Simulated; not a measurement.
# Zr2, a composed functional: a self-consistent calculation at fixed positions

Program: an electronic-structure code (development build), plane waves with its own PAW datasets. The system is an isolated atom, molecule or cluster in a periodic box.

## Input

Lengths are in Å, energies in eV and positions fractional. Keys for the starting density, mixing and convergence are left out.

```yaml
crystal:
  lattice:
    - [12.111495, 0.0, 0.0]
    - [0.0, 9.743469, 0.0]
    - [0.0, 0.0, 10.506672]
  atoms:
    - { symbol: Zr, position: [0.876429, 0.448743, 0.868106] }
    - { symbol: Zr, position: [0.102573, 0.328132, 0.675971] }
kpoints:
  mp_grid: { grid: [1, 1, 1], shift: [0.0, 0.0, 0.0] }
magnetization:
  spin_polarized: false
scf:
  occupations: { method: gaussian, width: 0.1198 }
  lower_state_search: "off"
hamiltonian:
  pseudopotentials: { kind: paw }
  xc: { exchange: r2scan, correlation: pbe }
basis:
  ecutwfc: 500
```

## Result

- Free energy: -8375.1978 eV per cell, -4187.5989 eV per atom (its zero depends on the PAW datasets)
- Energy extrapolated to zero smearing: -8375.1763 eV per cell
- Valence electrons: 24
- k-points at the start of the run: 1
- Spin: not polarised

Electrons near each atom are the smooth valence density's integral over a sphere (radii in Å: Zr 1.40). The spheres may overlap, only waves up to 11 Å⁻¹ are summed, and the values aren't ionic charges.

| Atom | Electrons |
|---|---|
| Zr 1 | 9.60 |
| Zr 2 | 9.60 |

Long-wave Fourier components of the smooth valence density, as its integral over the cell times exp(-iG·r), in electrons:

| h k l | d, Å | Re | Im |
|---|---|---|---|
| 1 0 0 | 12.111 | 17.1 | 1.13 |
| 0 0 1 | 10.507 | 2.52 | 18.1 |
| 0 1 0 | 9.743 | -15.6 | -13.1 |
| 1 0 1 | 7.936 | 1.51 | 20.8 |
| 1 0 -1 | 7.936 | 1.11 | -5.36 |
| 1 1 0 | 7.592 | -14.1 | -13.6 |
| 1 -1 0 | 7.592 | -7.79 | 5.74 |
| 0 1 1 | 7.144 | 6.06 | -9.62 |
| 0 1 -1 | 7.144 | -14.8 | 13.3 |
| 1 1 1 | 6.154 | 11.0 | -15.1 |
| 1 1 -1 | 6.154 | -9.09 | 7.13 |
| 1 -1 1 | 6.154 | -12.0 | -12.3 |
| 1 -1 -1 | 6.154 | -0.95 | -1.75 |
| 2 0 0 | 6.056 | 3.02 | 0.40 |

This state isn't known to be the ground state.
